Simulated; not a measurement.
# AlLiSi, PBE: a self-consistent calculation at fixed positions

Program: an electronic-structure code (development build), plane waves with its own PAW datasets. The cell matches entry 8103924 of the Crystallography Open Database, at 1.032 times its volume per atom.

## Input

Lengths are in Å, energies in eV and positions fractional. Keys for the starting density, mixing and convergence are left out.

```yaml
crystal:
  lattice:
    - [0.0, 2.997011, 2.997011]
    - [2.997011, 0.0, 2.997011]
    - [2.997011, 2.997011, 0.0]
  atoms:
    - { symbol: Al, position: [0.0, 0.0, 0.0] }
    - { symbol: Li, position: [0.5, 0.5, 0.5] }
    - { symbol: Si, position: [0.25, 0.25, 0.25] }
kpoints:
  mp_grid: { grid: [5, 5, 5], shift: [0.0, 0.0, 0.0] }
magnetization:
  spin_polarized: false
scf:
  occupations: { method: fermi_dirac }
  lower_state_search: "off"
hamiltonian:
  pseudopotentials: { kind: paw }
  xc: pbe
basis:
  ecutwfc: 420
```

## Result

- Free energy: -1378.6084 eV per cell, -459.5361 eV per atom (its zero depends on the PAW datasets)
- Energy extrapolated to zero smearing: -1378.6053 eV per cell
- Valence electrons: 10
- k-points at the start of the run: 10
- Spin: not polarised

Electrons near each atom are the smooth valence density's integral over a sphere (radii in Å: Al 1.40, Li 1.40, Si 1.40). The spheres may overlap, only waves up to 11 Å⁻¹ are summed, and the values aren't ionic charges.

| Atom | Electrons |
|---|---|
| Al 1 | 2.04 |
| Li 2 | 2.86 |
| Si 3 | 3.40 |

Long-wave Fourier components of the smooth valence density, as its integral over the cell times exp(-iG·r), in electrons:

| h k l | d, Å | Re | Im |
|---|---|---|---|
| 0 0 1 | 3.461 | -1.18 | -1.60 |
| 0 1 0 | 3.461 | -1.18 | -1.60 |
| 1 0 0 | 3.461 | -1.18 | -1.60 |
| 1 1 1 | 3.461 | -1.18 | 1.60 |
| 0 1 1 | 2.997 | 1.21 | 0.00 |
| 1 0 1 | 2.997 | 1.21 | 0.00 |
| 1 1 0 | 2.997 | 1.21 | 0.00 |
| 0 1 -1 | 2.119 | 1.53 | 0.00 |
| 1 0 -1 | 2.119 | 1.53 | 0.00 |
| 1 1 2 | 2.119 | 1.53 | 0.00 |
| 1 2 1 | 2.119 | 1.53 | 0.00 |
| 1 -1 0 | 2.119 | 1.53 | 0.00 |
| 2 1 1 | 2.119 | 1.53 | 0.00 |
| 0 1 2 | 1.807 | -1.59 | -0.19 |

This state isn't known to be the ground state.
